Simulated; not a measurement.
# Pt2AgCu, r2SCAN: a self-consistent calculation at fixed positions

Program: an electronic-structure code (development build), plane waves with its own PAW datasets. The cell is a known structure type with other elements put in, at an estimated volume. It was generated, and needn't be a real material.

## Input

Lengths are in Å, energies in eV and positions fractional. Keys for the starting density, mixing and convergence are left out.

```yaml
crystal:
  lattice:
    - [0.0, 3.066891, 0.0]
    - [3.316933, -1.533445, 0.0]
    - [1.980169, 0.0, -6.099038]
  atoms:
    - { symbol: Pt, position: [0.1457, 0.2914, 0.301] }
    - { symbol: Pt, position: [0.8543, 0.7086, 0.699] }
    - { symbol: Ag, position: [0.0, 0.0, 0.0] }
    - { symbol: Cu, position: [0.5, 0.0, 0.5] }
kpoints:
  mp_grid: { grid: [6, 6, 3], shift: [0.0, 0.0, 0.0] }
magnetization:
  spin_polarized: false
scf:
  occupations: { method: tetrahedron }
  lower_state_search: "off"
hamiltonian:
  pseudopotentials: { kind: paw }
  xc: r2scan
basis:
  ecutwfc: 500
```

## Result

- Free energy: -39301.4346 eV per cell, -9825.3586 eV per atom (its zero depends on the PAW datasets)
- Valence electrons: 74
- k-points at the start of the run: 34
- Spin: not polarised

Electrons near each atom are the smooth valence density's integral over a sphere (radii in Å: Pt 1.40, Ag 1.40, Cu 1.40). The spheres may overlap, only waves up to 11 Å⁻¹ are summed, and the values aren't ionic charges.

| Atom | Electrons |
|---|---|
| Pt 1 | 17.71 |
| Pt 2 | 17.71 |
| Ag 3 | 18.36 |
| Cu 4 | 21.50 |

Long-wave Fourier components of the smooth valence density, as its integral over the cell times exp(-iG·r), in electrons:

| h k l | d, Å | Re | Im |
|---|---|---|---|
| 0 0 1 | 6.099 | -10.6 | 0.00 |
| 0 1 1 | 3.240 | -21.2 | 0.00 |
| 0 1 0 | 3.155 | 22.3 | 0.00 |
| 0 0 2 | 3.050 | 9.70 | 0.00 |
| 1 0 0 | 2.758 | 10.1 | 0.00 |
| 1 -1 0 | 2.758 | 10.1 | 0.00 |
| 1 0 1 | 2.651 | 6.97 | 0.00 |
| 1 -1 -1 | 2.651 | 6.97 | 0.00 |
| 0 1 2 | 2.637 | 39.9 | 0.00 |
| 0 1 -1 | 2.504 | 15.5 | 0.00 |
| 1 0 -1 | 2.395 | 32.7 | 0.00 |
| 1 -1 1 | 2.395 | 32.7 | 0.00 |
| 1 0 2 | 2.199 | -3.00 | 0.00 |
| 1 -1 -2 | 2.199 | -3.00 | 0.00 |

This state isn't known to be the ground state.
